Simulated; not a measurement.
# O8Be6Sr2, r2SCAN: a self-consistent calculation at fixed positions

Program: an electronic-structure code (development build), plane waves with its own PAW datasets. The cell is strained, with displaced atoms. It was generated, and needn't be a real material.

## Input

Lengths are in Å, energies in eV and positions fractional. Keys for the starting density, mixing and convergence are left out.

```yaml
crystal:
  lattice:
    - [4.612582, -0.017165, 0.025803]
    - [-2.321156, 4.09589, -0.056791]
    - [0.050135, -0.098467, 9.063224]
  atoms:
    - { symbol: O, position: [0.674461, 0.312435, 0.240871] }
    - { symbol: O, position: [0.346786, 0.688241, 0.749988] }
    - { symbol: Be, position: [0.011209, 0.981297, 0.994016] }
    - { symbol: Be, position: [0.028202, 0.999786, 0.47636] }
    - { symbol: O, position: [0.657901, 0.981731, 0.998895] }
    - { symbol: O, position: [0.390135, 0.334385, 0.489126] }
    - { symbol: O, position: [0.021001, 0.686837, 0.0346] }
    - { symbol: O, position: [0.573174, 0.960689, 0.491317] }
    - { symbol: O, position: [0.329173, 0.348341, 0.000446] }
    - { symbol: O, position: [0.021655, 0.645053, 0.487137] }
    - { symbol: Sr, position: [0.312105, 0.672582, 0.258328] }
    - { symbol: Sr, position: [0.704167, 0.333344, 0.757087] }
    - { symbol: Be, position: [0.342223, 0.65445, 0.579467] }
    - { symbol: Be, position: [0.337674, 0.663582, 0.926166] }
    - { symbol: Be, position: [0.663514, 0.30258, 0.071469] }
    - { symbol: Be, position: [0.659868, 0.335968, 0.419025] }
kpoints:
  mp_grid: { grid: [5, 5, 2], shift: [0.5, 0.5, 0.0] }
magnetization:
  spin_polarized: false
scf:
  occupations: { method: gaussian, width: 0.0134 }
  lower_state_search: "off"
hamiltonian:
  pseudopotentials: { kind: paw }
  xc: r2scan
basis:
  ecutwfc: 500
```

## Result

- Free energy: -12241.5954 eV per cell, -765.0997 eV per atom (its zero depends on the PAW datasets)
- Energy extrapolated to zero smearing: -12241.5954 eV per cell
- Valence electrons: 80
- k-points at the start of the run: 26
- Spin: not polarised

Electrons near each atom are the smooth valence density's integral over a sphere (radii in Å: O 0.95, Be 1.31, Sr 1.40). The spheres may overlap, only waves up to 11 Å⁻¹ are summed, and the values aren't ionic charges.

| Atom | Electrons |
|---|---|
| O 1 | 5.85 |
| O 2 | 5.84 |
| Be 3 | 4.51 |
| Be 4 | 2.87 |
| O 5 | 5.90 |
| O 6 | 5.95 |
| O 7 | 5.89 |
| O 8 | 5.83 |
| O 9 | 5.85 |
| O 10 | 5.87 |
| Sr 11 | 8.13 |
| Sr 12 | 8.01 |
| Be 13 | 4.67 |
| Be 14 | 4.34 |
| Be 15 | 4.21 |
| Be 16 | 5.32 |

Long-wave Fourier components of the smooth valence density, as the integral over the cell of the density times exp(-iG·r), in electrons:

| h k l | d, Å | Re | Im |
|---|---|---|---|
| 0 0 1 | 9.061 | 0.29 | -2.72 |
| 0 0 2 | 4.531 | 12.3 | 0.99 |
| 0 1 0 | 4.087 | -10.9 | 2.25 |
| 1 -1 0 | 4.029 | -17.4 | -0.74 |
| 1 0 0 | 4.005 | -13.7 | -2.26 |
| 0 1 -1 | 3.756 | 0.63 | -0.94 |
| 1 -1 1 | 3.710 | 0.61 | 3.31 |
| 0 1 1 | 3.696 | 1.44 | -0.23 |
| 1 0 -1 | 3.664 | 4.34 | 2.73 |
| 1 0 1 | 3.661 | 2.08 | 0.53 |
| 1 -1 -1 | 3.654 | 4.85 | 1.29 |
| 0 1 -2 | 3.067 | 7.23 | 0.98 |
| 1 -1 2 | 3.042 | 8.58 | -0.94 |
| 0 0 3 | 3.020 | -1.17 | -5.68 |

This state isn't known to be the ground state.
